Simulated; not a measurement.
# O2Na4SNi, PBE0: a self-consistent calculation at fixed positions

Program: an electronic-structure code (development build), plane waves with its own PAW datasets. The cell is a crystal's, with a point defect. It was generated, and needn't be a real material.

## Input

Lengths are in Å, energies in eV and positions fractional. Keys for the starting density, mixing and convergence are left out.

```yaml
crystal:
  lattice:
    - [4.526712, 0.00102, -0.012733]
    - [0.00102, 4.546341, 0.002592]
    - [-0.022625, 0.004605, 7.991179]
  atoms:
    - { symbol: O, position: [0.027997, 0.995138, 0.211478] }
    - { symbol: O, position: [0.021314, 0.000151, 0.775467] }
    - { symbol: Na, position: [0.006507, 0.462136, 0.271455] }
    - { symbol: Na, position: [0.989658, 0.498447, 0.74679] }
    - { symbol: Na, position: [0.523876, 0.97427, 0.750603] }
    - { symbol: S, position: [0.495461, 0.497012, 0.480342] }
    - { symbol: Na, position: [0.996235, 0.953458, 0.512775] }
    - { symbol: Ni, position: [0.015531, 0.002586, 0.998496] }
kpoints:
  mp_grid: { grid: [3, 3, 1], shift: [0, 0, 0] }
magnetization:
  spin_polarized: false
scf:
  occupations: { method: fermi_dirac, width: 0.017 }
hamiltonian:
  pseudopotentials: { kind: paw }
  xc: pbe0
basis:
  ecutwfc: 420
```

## Result

The hybrid ran on the mesh above. Its free energy and density were then corrected to a 4×4×3 mesh, by adding the change that a PBE run showed between the two meshes.

- Free energy: -13823.7855 eV per cell, -1727.9732 eV per atom (its zero depends on the PAW datasets)
- Valence electrons: 72
- k-points at the start of the run: 5
- Spin: not polarised

Electrons near each atom are the smooth valence density's integral over a sphere (radii in Å: O 0.95, Na 1.40, S 1.32, Ni 1.38). The spheres may overlap, only waves up to 11 Å⁻¹ are summed, and the values aren't ionic charges.

| Atom | Electrons |
|---|---|
| O 1 | 5.61 |
| O 2 | 5.71 |
| Na 3 | 8.39 |
| Na 4 | 8.39 |
| Na 5 | 8.39 |
| S 6 | 5.23 |
| Na 7 | 8.40 |
| Ni 8 | 18.35 |

Long-wave Fourier components of the smooth valence density, as its integral over the cell times exp(-iG·r), in electrons:

| h k l | d, Å | Re | Im |
|---|---|---|---|
| 0 0 1 | 7.991 | 4.13 | 8.67 |
| 0 1 0 | 4.546 | 21.9 | 1.38 |
| 1 0 0 | 4.527 | 37.2 | -1.85 |
| 0 0 2 | 3.995 | -5.30 | 0.89 |
| 0 1 1 | 3.954 | 12.4 | 6.27 |
| 0 1 -1 | 3.950 | 18.0 | -10.3 |
| 1 0 -1 | 3.948 | 14.6 | 3.91 |
| 1 0 1 | 3.929 | 10.5 | -7.55 |
| 1 1 0 | 3.208 | 12.3 | -2.56 |
| 1 -1 0 | 3.207 | 12.8 | -0.89 |
| 1 0 -2 | 3.004 | 2.78 | -0.56 |
| 0 1 2 | 3.003 | 16.1 | -1.39 |
| 0 1 -2 | 2.999 | 14.5 | 5.43 |
| 1 0 2 | 2.987 | 2.78 | -1.66 |

This state isn't known to be the ground state.
